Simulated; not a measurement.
# Si2Na6Se6, a composed functional: a self-consistent calculation at fixed positions

Program: an electronic-structure code (development build), plane waves with its own PAW datasets. The cell is a known structure type with other elements put in, at an estimated volume. It was generated, and needn't be a real material.

## Input

Lengths are in Å, energies in eV and positions fractional. Keys for the starting density, mixing and convergence are left out.

```yaml
crystal:
  lattice:
    - [0.0, 7.00156, 0.0]
    - [6.226702, -3.50078, 0.0]
    - [-2.055941, 3.50078, -7.784949]
  atoms:
    - { symbol: Si, position: [0.9217, 0.75, 0.75] }
    - { symbol: Si, position: [0.0783, 0.25, 0.25] }
    - { symbol: Na, position: [0.61623, 0.30978, 0.5043] }
    - { symbol: Na, position: [0.81075, 0.19022, 0.9957] }
    - { symbol: Na, position: [0.38377, 0.69022, 0.4957] }
    - { symbol: Na, position: [0.18925, 0.80978, 0.0043] }
    - { symbol: Se, position: [0.64347, 0.75, 0.75] }
    - { symbol: Se, position: [0.35653, 0.25, 0.25] }
    - { symbol: Na, position: [0.5, 0.5, 0.0] }
    - { symbol: Na, position: [0.0, 0.0, 0.5] }
    - { symbol: Se, position: [0.1934, 0.01779, 0.74679] }
    - { symbol: Se, position: [0.9224, 0.48221, 0.75321] }
    - { symbol: Se, position: [0.8066, 0.98221, 0.25321] }
    - { symbol: Se, position: [0.0776, 0.51779, 0.24679] }
kpoints:
  mp_grid: { grid: [3, 3, 3], shift: [0.0, 0.5, 0.0] }
magnetization:
  spin_polarized: false
scf:
  occupations: { method: fermi_dirac }
  lower_state_search: "off"
hamiltonian:
  pseudopotentials: { kind: paw }
  xc:
    exchange: { pbe: { weight: 1.0, kappa: 0.668, mu: 0.1598 } }
    correlation: pbesol
basis:
  ecutwfc: 420
```

## Result

- Free energy: -42795.8589 eV per cell, -3056.8471 eV per atom (its zero depends on the PAW datasets)
- Energy extrapolated to zero smearing: -42795.7901 eV per cell
- Valence electrons: 158
- k-points at the start of the run: 10
- Spin: not polarised

Electrons near each atom are the smooth valence density's integral over a sphere (radii in Å: Si 1.40, Na 1.40, Se 1.40). The spheres may overlap, only waves up to 11 Å⁻¹ are summed, and the values aren't ionic charges.

| Atom | Electrons |
|---|---|
| Si 1 | 5.39 |
| Si 2 | 5.39 |
| Na 3 | 8.25 |
| Na 4 | 8.25 |
| Na 5 | 8.25 |
| Na 6 | 8.25 |
| Se 7 | 15.42 |
| Se 8 | 15.42 |
| Na 9 | 8.27 |
| Na 10 | 8.27 |
| Se 11 | 15.42 |
| Se 12 | 15.42 |
| Se 13 | 15.42 |
| Se 14 | 15.42 |

Long-wave Fourier components of the smooth valence density, as its integral over the cell times exp(-iG·r), in electrons:

| h k l | d, Å | Re | Im |
|---|---|---|---|
| 1 0 0 | 5.903 | 16.7 | 0.00 |
| 1 -1 1 | 5.903 | 16.7 | 0.00 |
| 0 1 -1 | 5.489 | 21.3 | 0.00 |
| 1 0 1 | 5.412 | -9.97 | 0.00 |
| 1 -1 0 | 5.412 | 9.97 | 0.00 |
| 0 1 1 | 4.264 | -28.9 | 0.00 |
| 1 0 -1 | 4.216 | 12.8 | 0.00 |
| 1 -1 2 | 4.216 | -12.8 | 0.00 |
| 0 0 2 | 3.893 | -35.6 | 0.00 |
| 1 0 2 | 3.712 | -25.0 | 0.00 |
| 1 -1 -1 | 3.712 | -25.0 | 0.00 |
| 1 1 0 | 3.571 | 6.21 | 0.00 |
| 1 -2 1 | 3.571 | -6.21 | 0.00 |
| 2 -1 1 | 3.501 | -7.17 | 0.00 |

This state isn't known to be the ground state.
